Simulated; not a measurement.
# AuFK3, PBE: a self-consistent calculation at fixed positions

Program: an electronic-structure code (development build), plane waves with its own PAW datasets. The cell is a known structure type with other elements put in, at an estimated volume. It was generated, and needn't be a real material.

## Input

Lengths are in Å, energies in eV and positions fractional. Keys for the starting density, mixing and convergence are left out.

```yaml
crystal:
  lattice:
    - [5.306005, 0.0, 0.0]
    - [0.0, 5.306005, 0.0]
    - [0.0, 0.0, 5.306005]
  atoms:
    - { symbol: Au, position: [0.0, 0.0, 0.0] }
    - { symbol: F, position: [0.5, 0.5, 0.5] }
    - { symbol: K, position: [0.5, 0.5, 0.0] }
    - { symbol: K, position: [0.0, 0.5, 0.5] }
    - { symbol: K, position: [0.5, 0.0, 0.5] }
kpoints:
  mp_grid: { grid: [4, 4, 4], shift: [0.0, 0.0, 0.0] }
magnetization:
  spin_polarized: false
scf:
  occupations: { method: fermi_dirac, width: 0.011 }
  lower_state_search: "off"
hamiltonian:
  pseudopotentials: { kind: paw }
  xc: pbe
basis:
  ecutwfc: 420
```

## Result

- Free energy: -18574.1341 eV per cell, -3714.8268 eV per atom (its zero depends on the PAW datasets)
- Energy extrapolated to zero smearing: -18574.1336 eV per cell
- Valence electrons: 53
- k-points at the start of the run: 10
- Spin: not polarised

Electrons near each atom are the smooth valence density's integral over a sphere (radii in Å: Au 1.40, F 0.96, K 1.40). The spheres may overlap, only waves up to 11 Å⁻¹ are summed, and the values aren't ionic charges.

| Atom | Electrons |
|---|---|
| Au 1 | 17.72 |
| F 2 | 6.69 |
| K 3 | 7.84 |
| K 4 | 7.84 |
| K 5 | 7.84 |

Long-wave Fourier components of the smooth valence density, as its integral over the cell times exp(-iG·r), in electrons:

| h k l | d, Å | Re | Im |
|---|---|---|---|
| 0 0 1 | 5.306 | 2.57 | 0.00 |
| 0 1 0 | 5.306 | 2.57 | 0.00 |
| 1 0 0 | 5.306 | 2.57 | 0.00 |
| 0 1 1 | 3.752 | 14.1 | 0.00 |
| 0 1 -1 | 3.752 | 14.1 | 0.00 |
| 1 0 1 | 3.752 | 14.1 | 0.00 |
| 1 0 -1 | 3.752 | 14.1 | 0.00 |
| 1 1 0 | 3.752 | 14.1 | 0.00 |
| 1 -1 0 | 3.752 | 14.1 | 0.00 |
| 1 1 1 | 3.063 | 21.7 | 0.00 |
| 1 1 -1 | 3.063 | 21.7 | 0.00 |
| 1 -1 1 | 3.063 | 21.7 | 0.00 |
| 1 -1 -1 | 3.063 | 21.7 | 0.00 |
| 0 0 2 | 2.653 | 29.0 | 0.00 |

This state isn't known to be the ground state.
